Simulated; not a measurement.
# Ge2Ag2Na4O8, r2SCAN: a self-consistent calculation at fixed positions

Program: an electronic-structure code (development build), plane waves with its own PAW datasets. The cell is a known structure type with other elements put in, at an estimated volume. It was generated, and needn't be a real material.

## Input

Lengths are in Å, energies in eV and positions fractional. Keys for the starting density, mixing and convergence are left out.

```yaml
crystal:
  lattice:
    - [7.278753, 0.0, 0.0]
    - [0.0, 5.679635, 0.0]
    - [0.006248, 0.0, 5.421188]
  atoms:
    - { symbol: Ge, position: [0.2471, 0.68457, 0.0045] }
    - { symbol: Ge, position: [0.7471, 0.31543, 0.5045] }
    - { symbol: Ag, position: [0.0, 0.18611, 0.0] }
    - { symbol: Ag, position: [0.5, 0.81389, 0.5] }
    - { symbol: Na, position: [0.2504, 0.3202, 0.4891] }
    - { symbol: Na, position: [0.7504, 0.6798, 0.9891] }
    - { symbol: Na, position: [0.9953, 0.8197, 0.4915] }
    - { symbol: Na, position: [0.4953, 0.1803, 0.9915] }
    - { symbol: O, position: [0.222, 0.3841, 0.9235] }
    - { symbol: O, position: [0.722, 0.6159, 0.4235] }
    - { symbol: O, position: [0.2741, 0.7067, 0.33] }
    - { symbol: O, position: [0.7741, 0.2933, 0.83] }
    - { symbol: O, position: [0.0473, 0.8465, 0.9205] }
    - { symbol: O, position: [0.5473, 0.1535, 0.4205] }
    - { symbol: O, position: [0.4515, 0.7933, 0.8629] }
    - { symbol: O, position: [0.9515, 0.2067, 0.3629] }
kpoints:
  mp_grid: { grid: [3, 3, 4], shift: [0.5, 0.5, 0.0] }
magnetization:
  spin_polarized: false
scf:
  occupations: { method: gaussian, width: 0.0805 }
  lower_state_search: "off"
hamiltonian:
  pseudopotentials: { kind: paw }
  xc: r2scan
basis:
  ecutwfc: 500
```

## Result

- Free energy: -34315.6070 eV per cell, -2144.7254 eV per atom (its zero depends on the PAW datasets)
- Energy extrapolated to zero smearing: -34315.5711 eV per cell
- Valence electrons: 150
- k-points at the start of the run: 14
- Spin: not polarised

Electrons near each atom are the smooth valence density's integral over a sphere (radii in Å: Ge 1.40, Ag 1.40, Na 1.40, O 0.95). The spheres may overlap, only waves up to 11 Å⁻¹ are summed, and the values aren't ionic charges.

| Atom | Electrons |
|---|---|
| Ge 1 | 14.76 |
| Ge 2 | 14.76 |
| Ag 3 | 18.58 |
| Ag 4 | 18.58 |
| Na 5 | 8.34 |
| Na 6 | 8.34 |
| Na 7 | 8.40 |
| Na 8 | 8.40 |
| O 9 | 5.76 |
| O 10 | 5.76 |
| O 11 | 5.77 |
| O 12 | 5.77 |
| O 13 | 5.76 |
| O 14 | 5.76 |
| O 15 | 5.75 |
| O 16 | 5.75 |

Long-wave Fourier components of the smooth valence density, as its integral over the cell times exp(-iG·r), in electrons:

| h k l | d, Å | Re | Im |
|---|---|---|---|
| 0 1 0 | 5.680 | 1.23 | 0.00 |
| 1 1 0 | 4.478 | 15.5 | -18.6 |
| 1 -1 0 | 4.478 | -15.5 | 18.6 |
| 1 0 1 | 4.350 | 18.7 | -18.2 |
| 1 0 -1 | 4.345 | 22.9 | -15.5 |
| 0 1 1 | 3.921 | 0.69 | -4.30 |
| 0 1 -1 | 3.921 | -0.69 | -4.30 |
| 2 0 0 | 3.639 | 5.12 | -0.20 |
| 1 1 1 | 3.454 | 7.34 | 4.51 |
| 1 -1 1 | 3.454 | 7.34 | 4.51 |
| 1 1 -1 | 3.451 | 5.30 | 5.73 |
| 1 -1 -1 | 3.451 | 5.30 | 5.73 |
| 2 1 0 | 3.064 | 44.4 | 0.66 |
| 2 -1 0 | 3.064 | 44.4 | 0.66 |

This state isn't known to be the ground state.
